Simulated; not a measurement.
# F6PdNa2, r2SCAN: a self-consistent calculation at fixed positions

Program: an electronic-structure code (development build), plane waves with its own PAW datasets. The cell is a known structure type with other elements put in, at an estimated volume. It was generated, and needn't be a real material.

## Input

Lengths are in Å, energies in eV and positions fractional. Keys for the starting density, mixing and convergence are left out.

```yaml
crystal:
  lattice:
    - [5.3549314, 0.0, 0.0]
    - [-2.6774657, 4.63750883, 0.0]
    - [0.0, 0.0, 4.37143008]
  atoms:
    - { symbol: F, position: [0.15, 0.85, 0.24] }
    - { symbol: F, position: [0.15, 0.3, 0.24] }
    - { symbol: F, position: [0.7, 0.85, 0.24] }
    - { symbol: F, position: [0.85, 0.15, 0.76] }
    - { symbol: F, position: [0.3, 0.15, 0.76] }
    - { symbol: F, position: [0.85, 0.7, 0.76] }
    - { symbol: Pd, position: [0.0, 0.0, 0.0] }
    - { symbol: Na, position: [0.6667, 0.3333, 0.7] }
    - { symbol: Na, position: [0.3333, 0.6667, 0.3] }
kpoints:
  mp_grid: { grid: [4, 4, 4], shift: [0.0, 0.0, 0.5] }
magnetization:
  spin_polarized: false
scf:
  occupations: { method: cold, width: 0.0271 }
  lower_state_search: "off"
hamiltonian:
  pseudopotentials: { kind: paw }
  xc: r2scan
basis:
  ecutwfc: 500
```

## Result

- Free energy: -14815.6115 eV per cell, -1646.1791 eV per atom (its zero depends on the PAW datasets)
- Energy extrapolated to zero smearing: -14815.6115 eV per cell
- Valence electrons: 78
- k-points at the start of the run: 20
- Spin: not polarised

Electrons near each atom are the smooth valence density's integral over a sphere (radii in Å: F 0.96, Pd 1.40, Na 1.40). The spheres may overlap, only waves up to 11 Å⁻¹ are summed, and the values aren't ionic charges.

| Atom | Electrons |
|---|---|
| F 1 | 6.94 |
| F 2 | 6.94 |
| F 3 | 6.94 |
| F 4 | 6.94 |
| F 5 | 6.94 |
| F 6 | 6.94 |
| Pd 7 | 20.63 |
| Na 8 | 10.67 |
| Na 9 | 10.67 |

Long-wave Fourier components of the smooth valence density, as its integral over the cell times exp(-iG·r), in electrons:

| h k l | d, Å | Re | Im |
|---|---|---|---|
| 0 1 0 | 4.638 | 17.8 | 0.00 |
| 1 0 0 | 4.638 | 17.8 | 0.00 |
| 1 -1 0 | 4.638 | 17.8 | 0.00 |
| 0 0 1 | 4.371 | 11.7 | 0.00 |
| 0 1 1 | 3.181 | 33.4 | 0.00 |
| 0 1 -1 | 3.181 | -4.47 | 0.00 |
| 1 0 1 | 3.181 | -4.47 | 0.00 |
| 1 0 -1 | 3.181 | 33.4 | 0.00 |
| 1 -1 1 | 3.181 | 33.4 | 0.00 |
| 1 -1 -1 | 3.181 | -4.46 | 0.00 |
| 1 1 0 | 2.678 | 13.5 | 0.00 |
| 1 -2 0 | 2.678 | 13.5 | 0.00 |
| 2 -1 0 | 2.678 | 13.5 | 0.00 |
| 0 2 0 | 2.319 | -10.3 | 0.00 |

This state isn't known to be the ground state.
